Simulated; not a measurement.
# PbTe, PBE: a self-consistent calculation at fixed positions

Program: an electronic-structure code (development build), plane waves with its own PAW datasets. The cell is a known structure type with other elements put in, then strained and with its atoms displaced. It was generated, and needn't be a real material.

## Input

Lengths are in Å, energies in eV and positions fractional. Keys for the starting density, mixing and convergence are left out.

```yaml
crystal:
  lattice:
    - [-0.005656, 3.228433, 3.236091]
    - [3.231544, 0.004109, 3.226325]
    - [3.23595, 3.223073, -0.000297]
  atoms:
    - { symbol: Pb, position: [0.962034, 0.032187, 0.994585] }
    - { symbol: Te, position: [0.494509, 0.494602, 0.514541] }
kpoints:
  mp_grid: { grid: [5, 5, 5], shift: [0.0, 0.0, 0.5] }
magnetization:
  spin_polarized: false
scf:
  occupations: { method: methfessel_paxton, width: 0.0333 }
  lower_state_search: "off"
hamiltonian:
  pseudopotentials: { kind: paw }
  xc: pbe
basis:
  ecutwfc: 420
```

## Result

- Free energy: -18887.1478 eV per cell, -9443.5739 eV per atom (its zero depends on the PAW datasets)
- Energy extrapolated to zero smearing: -18887.1478 eV per cell
- Valence electrons: 30
- k-points at the start of the run: 63
- Spin: not polarised

Electrons near each atom are the smooth valence density's integral over a sphere (radii in Å: Pb 1.40, Te 1.40). The spheres may overlap, only waves up to 11 Å⁻¹ are summed, and the values aren't ionic charges.

| Atom | Electrons |
|---|---|
| Pb 1 | 11.89 |
| Te 2 | 14.12 |

Long-wave Fourier components of the smooth valence density, as its integral over the cell times exp(-iG·r), in electrons:

| h k l | d, Å | Re | Im |
|---|---|---|---|
| 1 0 0 | 3.738 | -2.34 | 1.75 |
| 0 0 1 | 3.730 | -2.06 | 1.32 |
| 1 1 1 | 3.730 | -2.11 | 0.89 |
| 0 1 0 | 3.723 | -2.27 | -2.18 |
| 0 1 1 | 3.237 | 17.9 | -1.91 |
| 1 1 0 | 3.231 | 18.0 | 0.98 |
| 1 0 1 | 3.224 | 17.7 | 1.56 |
| 1 0 -1 | 2.290 | 12.2 | 1.97 |
| 2 1 1 | 2.285 | 12.1 | 1.69 |
| 1 -1 0 | 2.284 | 11.9 | 2.26 |
| 1 1 2 | 2.284 | 12.3 | -0.26 |
| 1 2 1 | 2.283 | 12.3 | -0.62 |
| 0 1 -1 | 2.279 | 12.1 | -0.35 |
| 1 -1 -1 | 1.953 | -1.95 | 1.10 |

This state isn't known to be the ground state.
